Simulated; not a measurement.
# Pd3SbSe4, PBEsol with spin-orbit coupling: a self-consistent calculation at fixed positions

Program: an electronic-structure code (development build), plane waves with its own PAW datasets. The cell is a known structure type with other elements put in, then strained and with its atoms displaced. It was generated, and needn't be a real material.

## Input

Lengths are in Å, energies in eV and positions fractional. Keys for the starting density, mixing and convergence are left out.

```yaml
crystal:
  lattice:
    - [-0.015448, 5.82814, -0.046779]
    - [5.836114, -0.015448, -0.012017]
    - [2.922306, 2.952952, -5.82569]
  atoms:
    - { symbol: Pd, position: [0.499385, 0.504231, 0.994435], spin: 1, spin_axis: [0.40841, 0.41269, -0.81418] }
    - { symbol: Sb, position: [0.00625, 0.992692, 0.000118] }
    - { symbol: Se, position: [0.608416, 0.603053, 0.268235] }
    - { symbol: Se, position: [0.383409, 0.875433, 0.740623] }
    - { symbol: Se, position: [0.12528, 0.139188, 0.251881] }
    - { symbol: Se, position: [0.873567, 0.39095, 0.733662] }
    - { symbol: Pd, position: [0.751896, 0.247367, 0.507895], spin: 1, spin_axis: [0.40841, 0.41269, -0.81418] }
    - { symbol: Pd, position: [0.243008, 0.750537, 0.501647], spin: 1, spin_axis: [0.40841, 0.41269, -0.81418] }
kpoints:
  mp_grid: { grid: [4, 4, 3], shift: [0.5, 0.0, 0.0] }
magnetization:
  noncollinear: true
  spin_orbit: true
scf:
  occupations: { method: fermi_dirac, width: 0.0835 }
hamiltonian:
  pseudopotentials: { kind: paw_fr }
  xc: pbesol
basis:
  ecutwfc: 420
```

## Result

- Free energy: -48834.5162 eV per cell, -6104.3145 eV per atom (its zero depends on the PAW datasets)
- Energy extrapolated to zero smearing: -48834.4531 eV per cell
- Valence electrons: 133
- k-points at the start of the run: 48
- Spin: spinor wavefunctions, with every site's spin moment under 0.01 μB

Electrons near each atom are the smooth valence density's integral over a sphere (radii in Å: Pd 1.40, Sb 1.40, Se 1.40). The spheres may overlap, only waves up to 11 Å⁻¹ are summed, and the values aren't ionic charges.

| Atom | Electrons |
|---|---|
| Pd 1 | 17.31 |
| Sb 2 | 13.12 |
| Se 3 | 15.04 |
| Se 4 | 15.12 |
| Se 5 | 15.08 |
| Se 6 | 15.10 |
| Pd 7 | 17.37 |
| Pd 8 | 17.31 |

Long-wave Fourier components of the smooth valence density, as its integral over the cell times exp(-iG·r), in electrons:

| h k l | d, Å | Re | Im |
|---|---|---|---|
| 0 0 1 | 5.796 | -7.34 | 1.49 |
| 1 0 1 | 5.240 | -5.79 | -2.12 |
| 0 1 1 | 5.221 | -4.70 | 1.12 |
| 0 1 0 | 5.204 | -6.08 | -0.29 |
| 1 0 0 | 5.173 | -4.04 | -0.99 |
| 1 -1 0 | 4.135 | -3.27 | -0.83 |
| 1 1 1 | 4.113 | -3.11 | 0.32 |
| 1 -1 1 | 3.380 | 49.1 | -46.5 |
| 1 1 2 | 3.377 | 46.6 | 45.9 |
| 1 -1 -1 | 3.353 | 46.4 | 46.2 |
| 1 1 0 | 3.332 | 47.1 | -45.2 |
| 1 0 2 | 3.244 | -0.85 | -3.11 |
| 0 1 2 | 3.228 | -3.48 | 0.00 |
| 0 1 -1 | 3.216 | 0.39 | -0.28 |

This state isn't known to be the ground state.
